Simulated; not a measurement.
# Al2Si2Na2, PBE: a self-consistent calculation at fixed positions

Program: an electronic-structure code (development build), plane waves with its own PAW datasets. The cell is strained, with displaced atoms. It was generated, and needn't be a real material.

## Input

Lengths are in Å, energies in eV and positions fractional. Keys for the starting density, mixing and convergence are left out.

```yaml
crystal:
  lattice:
    - [4.190875, -0.001044, 0.001861]
    - [-0.001044, 4.195765, 0.000729]
    - [0.003321, 0.001301, 7.485931]
  atoms:
    - { symbol: Al, position: [0.806187, 0.233702, 0.016962] }
    - { symbol: Al, position: [0.304372, 0.793939, 0.001976] }
    - { symbol: Si, position: [0.26359, 0.246565, 0.241451] }
    - { symbol: Si, position: [0.707676, 0.729099, 0.789489] }
    - { symbol: Na, position: [0.244858, 0.2074, 0.634274] }
    - { symbol: Na, position: [0.761398, 0.738662, 0.405846] }
kpoints:
  mp_grid: { grid: [4, 4, 3], shift: [0.5, 0.5, 0.0] }
magnetization:
  spin_polarized: false
scf:
  occupations: { method: fermi_dirac, width: 0.1323 }
  lower_state_search: "off"
hamiltonian:
  pseudopotentials: { kind: paw }
  xc: pbe
basis:
  ecutwfc: 420
```

## Result

- Free energy: -5319.4177 eV per cell, -886.5696 eV per atom (its zero depends on the PAW datasets)
- Energy extrapolated to zero smearing: -5319.3953 eV per cell
- Valence electrons: 32
- k-points at the start of the run: 24
- Spin: not polarised

Electrons near each atom are the smooth valence density's integral over a sphere (radii in Å: Al 1.40, Si 1.40, Na 1.40). The spheres may overlap, only waves up to 11 Å⁻¹ are summed, and the values aren't ionic charges.

| Atom | Electrons |
|---|---|
| Al 1 | 1.99 |
| Al 2 | 2.08 |
| Si 3 | 3.17 |
| Si 4 | 3.26 |
| Na 5 | 8.28 |
| Na 6 | 8.27 |

Long-wave Fourier components of the smooth valence density, as the integral over the cell of the density times exp(-iG·r), in electrons:

| h k l | d, Å | Re | Im |
|---|---|---|---|
| 0 0 1 | 7.486 | -6.89 | 1.21 |
| 0 1 0 | 4.196 | 1.71 | 0.21 |
| 1 0 0 | 4.191 | 0.01 | -0.08 |
| 0 0 2 | 3.743 | 0.34 | -0.04 |
| 0 1 1 | 3.661 | 5.03 | 0.40 |
| 0 1 -1 | 3.659 | -6.10 | -2.46 |
| 1 0 1 | 3.658 | 5.27 | -1.32 |
| 1 0 -1 | 3.655 | -6.68 | -0.39 |
| 1 -1 0 | 2.966 | 14.2 | -2.19 |
| 1 1 0 | 2.964 | -14.2 | -2.73 |
| 0 1 2 | 2.794 | -12.9 | 1.03 |
| 1 0 2 | 2.793 | -12.4 | 3.32 |
| 0 1 -2 | 2.793 | 12.5 | 5.44 |
| 1 0 -2 | 2.790 | 13.2 | 3.26 |

This state isn't known to be the ground state.
